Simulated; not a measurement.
# S6O2C4, r2SCAN: a self-consistent calculation at fixed positions

Program: an electronic-structure code (development build), plane waves with its own PAW datasets. The cell is a known structure type with other elements put in, at an estimated volume. It was generated, and needn't be a real material.

## Input

Lengths are in Å, energies in eV and positions fractional. Keys for the starting density, mixing and convergence are left out.

```yaml
crystal:
  lattice:
    - [3.795684, 4.59947, 0.0]
    - [3.795684, -4.59947, 0.0]
    - [3.0713, 0.0, -6.319472]
  atoms:
    - { symbol: S, position: [0.43921, 0.26627, 0.79148] }
    - { symbol: S, position: [0.26627, 0.43921, 0.29148] }
    - { symbol: O, position: [0.21939, 0.17341, 0.9832] }
    - { symbol: O, position: [0.17341, 0.21939, 0.4832] }
    - { symbol: S, position: [0.44613, 0.96119, 0.67191] }
    - { symbol: S, position: [0.96119, 0.44613, 0.17191] }
    - { symbol: C, position: [0.60669, 0.83671, 0.8006] }
    - { symbol: C, position: [0.83671, 0.60669, 0.3006] }
    - { symbol: S, position: [0.74182, 0.99412, 0.90207] }
    - { symbol: S, position: [0.99412, 0.74182, 0.40207] }
    - { symbol: C, position: [0.67724, 0.24376, 0.8605] }
    - { symbol: C, position: [0.24376, 0.67724, 0.3605] }
kpoints:
  mp_grid: { grid: [4, 4, 3], shift: [0.5, 0.5, 0.0] }
magnetization:
  spin_polarized: false
scf:
  occupations: { method: fermi_dirac, width: 0.0594 }
  lower_state_search: "off"
hamiltonian:
  pseudopotentials: { kind: paw }
  xc: r2scan
basis:
  ecutwfc: 500
```

## Result

- Free energy: -7561.9731 eV per cell, -630.1644 eV per atom (its zero depends on the PAW datasets)
- Energy extrapolated to zero smearing: -7561.9365 eV per cell
- Valence electrons: 64
- k-points at the start of the run: 16
- Spin: not polarised

Electrons near each atom are the smooth valence density's integral over a sphere (radii in Å: S 1.32, O 0.95, C 1.06). The spheres may overlap, only waves up to 11 Å⁻¹ are summed, and the values aren't ionic charges.

| Atom | Electrons |
|---|---|
| S 1 | 6.98 |
| S 2 | 6.98 |
| O 3 | 5.88 |
| O 4 | 5.88 |
| S 5 | 5.72 |
| S 6 | 5.72 |
| C 7 | 4.28 |
| C 8 | 4.28 |
| S 9 | 6.39 |
| S 10 | 6.39 |
| C 11 | 4.28 |
| C 12 | 4.28 |

Long-wave Fourier components of the smooth valence density, as its integral over the cell times exp(-iG·r), in electrons:

| h k l | d, Å | Re | Im |
|---|---|---|---|
| 0 1 0 | 5.483 | 1.09 | -7.41 |
| 1 0 0 | 5.483 | 1.09 | -7.41 |
| 0 1 1 | 5.127 | 11.2 | 10.2 |
| 1 0 1 | 5.127 | -11.2 | -10.2 |
| 1 -1 0 | 4.599 | 0.74 | 0.00 |
| 1 -1 1 | 3.719 | -0.86 | 1.65 |
| 1 -1 -1 | 3.719 | 0.86 | 1.65 |
| 0 1 -1 | 3.568 | -1.72 | -21.0 |
| 1 0 -1 | 3.568 | 1.72 | 21.0 |
| 1 1 0 | 3.414 | -14.8 | 2.86 |
| 0 1 2 | 3.281 | 5.83 | -6.75 |
| 1 0 2 | 3.281 | 5.83 | -6.75 |
| 0 0 2 | 3.160 | -1.79 | 12.9 |
| 1 1 2 | 3.087 | -9.93 | -2.79 |

This state isn't known to be the ground state.
